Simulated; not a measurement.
# InAg2Er, PBE: a self-consistent calculation at fixed positions

Program: an electronic-structure code (development build), plane waves with its own PAW datasets. The cell is a known structure type with other elements put in, then strained and with its atoms displaced. It was generated, and needn't be a real material.

## Input

Lengths are in Å, energies in eV and positions fractional. Keys for the starting density, mixing and convergence are left out.

```yaml
crystal:
  lattice:
    - [0.225892, 3.224169, 3.458651]
    - [3.558054, -0.053728, 3.738271]
    - [3.400038, 3.345772, 0.104289]
  atoms:
    - { symbol: In, position: [0.991831, 0.999069, 0.021797] }
    - { symbol: Ag, position: [0.239607, 0.295223, 0.249167] }
    - { symbol: Ag, position: [0.734233, 0.787517, 0.732899] }
    - { symbol: Er, position: [0.46551, 0.545399, 0.50585] }
kpoints:
  mp_grid: { grid: [5, 5, 5], shift: [0.0, 0.5, 0.0] }
magnetization:
  spin_polarized: false
scf:
  occupations: { method: fermi_dirac }
  lower_state_search: "off"
hamiltonian:
  pseudopotentials: { kind: paw }
  xc: pbe
basis:
  ecutwfc: 420
```

## Result

- Free energy: -32865.7660 eV per cell, -8216.4415 eV per atom (its zero depends on the PAW datasets)
- Energy extrapolated to zero smearing: -32865.4682 eV per cell
- Valence electrons: 73
- k-points at the start of the run: 63
- Spin: not polarised

Electrons near each atom are the smooth valence density's integral over a sphere (radii in Å: In 1.40, Ag 1.40, Er 1.40). The spheres may overlap, only waves up to 11 Å⁻¹ are summed, and the values aren't ionic charges.

| Atom | Electrons |
|---|---|
| In 1 | 11.59 |
| Ag 2 | 18.19 |
| Ag 3 | 18.23 |
| Er 4 | 20.13 |

Long-wave Fourier components of the smooth valence density, as its integral over the cell times exp(-iG·r), in electrons:

| h k l | d, Å | Re | Im |
|---|---|---|---|
| 0 1 0 | 4.105 | -7.72 | 5.09 |
| 1 1 1 | 4.027 | -4.86 | 0.71 |
| 0 0 1 | 3.876 | -9.15 | -0.72 |
| 1 0 0 | 3.693 | -7.57 | -3.11 |
| 1 1 0 | 3.526 | -2.99 | 4.35 |
| 0 1 1 | 3.350 | -3.60 | -0.53 |
| 1 0 1 | 3.308 | -3.32 | -1.66 |
| 1 2 1 | 2.576 | 39.0 | -13.7 |
| 0 1 -1 | 2.479 | 38.7 | -8.90 |
| 1 1 2 | 2.383 | 38.2 | -4.33 |
| 2 1 1 | 2.351 | 38.0 | 0.38 |
| 1 -1 0 | 2.325 | 35.1 | 12.7 |
| 1 0 -1 | 2.304 | 36.9 | 4.54 |
| 1 2 0 | 2.202 | -4.22 | 3.78 |

This state isn't known to be the ground state.
